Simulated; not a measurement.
# Cu2S8K4Pt2, PBE +U: a self-consistent calculation at fixed positions

Program: an electronic-structure code (development build), plane waves with its own PAW datasets. The cell is a known structure type with other elements put in, then strained and with its atoms displaced. It was generated, and needn't be a real material.

## Input

Lengths are in Å, energies in eV and positions fractional. Keys for the starting density, mixing and convergence are left out.

```yaml
crystal:
  lattice:
    - [-5.545522, 0.095337, 0.080194]
    - [2.606731, -0.162728, 11.342261]
    - [2.660678, 6.555964, -0.105433]
  atoms:
    - { symbol: Cu, position: [0.626729, 0.254906, 0.253594], spin: 1.0 }
    - { symbol: Cu, position: [0.386078, 0.758018, 0.754515], spin: 1.0 }
    - { symbol: S, position: [0.315715, 0.360544, 0.034254] }
    - { symbol: S, position: [0.038747, 0.36105, 0.466007] }
    - { symbol: S, position: [0.408651, 0.136421, 0.446802] }
    - { symbol: S, position: [0.720768, 0.150957, 0.039592] }
    - { symbol: S, position: [0.696842, 0.646317, 0.948024] }
    - { symbol: S, position: [0.953408, 0.638686, 0.547143] }
    - { symbol: S, position: [0.590259, 0.863442, 0.553849] }
    - { symbol: S, position: [0.277061, 0.861802, 0.949419] }
    - { symbol: K, position: [0.316147, 0.605997, 0.252805] }
    - { symbol: K, position: [0.95053, 0.887114, 0.265845] }
    - { symbol: K, position: [0.688429, 0.387787, 0.735628] }
    - { symbol: K, position: [0.053902, 0.104594, 0.744251] }
    - { symbol: Pt, position: [0.118214, 0.244218, 0.266763] }
    - { symbol: Pt, position: [0.850324, 0.754303, 0.748724] }
kpoints:
  mp_grid: { grid: [4, 2, 3], shift: [0.5, 0.5, 0.5] }
magnetization:
  spin_polarized: true
scf:
  occupations: { method: fermi_dirac }
hamiltonian:
  pseudopotentials: { kind: paw }
  xc: pbe
  hubbard:
    sites: [{ species: Cu, l: d, u_eff: 6.38 }]
    projectors: all-electron-ortho-atomic
basis:
  ecutwfc: 420
```

## Result

- Free energy: -51669.3079 eV per cell, -3229.3317 eV per atom (its zero depends on the PAW datasets)
- Energy extrapolated to zero smearing: -51669.1517 eV per cell
- Valence electrons: 158
- k-points at the start of the run: 12
- Spin: collinear, with every site's spin moment under 0.01 μB

Electrons near each atom are the smooth valence density's integral over a sphere (radii in Å: Cu 1.40, S 1.32, K 1.40, Pt 1.40). The spheres may overlap, only waves up to 11 Å⁻¹ are summed, and the values aren't ionic charges.

| Atom | Electrons |
|---|---|
| Cu 1 | 18.81 |
| Cu 2 | 18.89 |
| S 3 | 5.19 |
| S 4 | 5.36 |
| S 5 | 5.37 |
| S 6 | 5.33 |
| S 7 | 5.49 |
| S 8 | 5.28 |
| S 9 | 5.46 |
| S 10 | 5.30 |
| K 11 | 7.80 |
| K 12 | 7.81 |
| K 13 | 7.82 |
| K 14 | 7.81 |
| Pt 15 | 17.20 |
| Pt 16 | 17.41 |

Long-wave Fourier components of the smooth valence density, as its integral over the cell times exp(-iG·r), in electrons:

| h k l | d, Å | Re | Im |
|---|---|---|---|
| 0 1 0 | 11.377 | 1.49 | -0.09 |
| 0 0 1 | 6.600 | -3.41 | 1.40 |
| 0 1 -1 | 5.761 | 55.3 | 0.66 |
| 0 2 0 | 5.689 | -67.2 | 3.13 |
| 0 1 1 | 5.658 | -55.5 | 3.69 |
| 1 0 0 | 5.066 | -1.39 | 3.08 |
| 1 -1 0 | 5.024 | 3.42 | 1.10 |
| 1 0 -1 | 4.964 | 0.73 | 2.28 |
| 1 -1 -1 | 4.892 | 0.14 | -1.81 |
| 0 2 -1 | 4.354 | 3.19 | -0.44 |
| 1 1 0 | 4.313 | 7.74 | -3.88 |
| 1 1 -1 | 4.271 | -10.3 | 5.08 |
| 0 2 1 | 4.265 | -3.09 | -0.43 |
| 1 -2 0 | 4.236 | 11.5 | -2.24 |

This state isn't known to be the ground state.
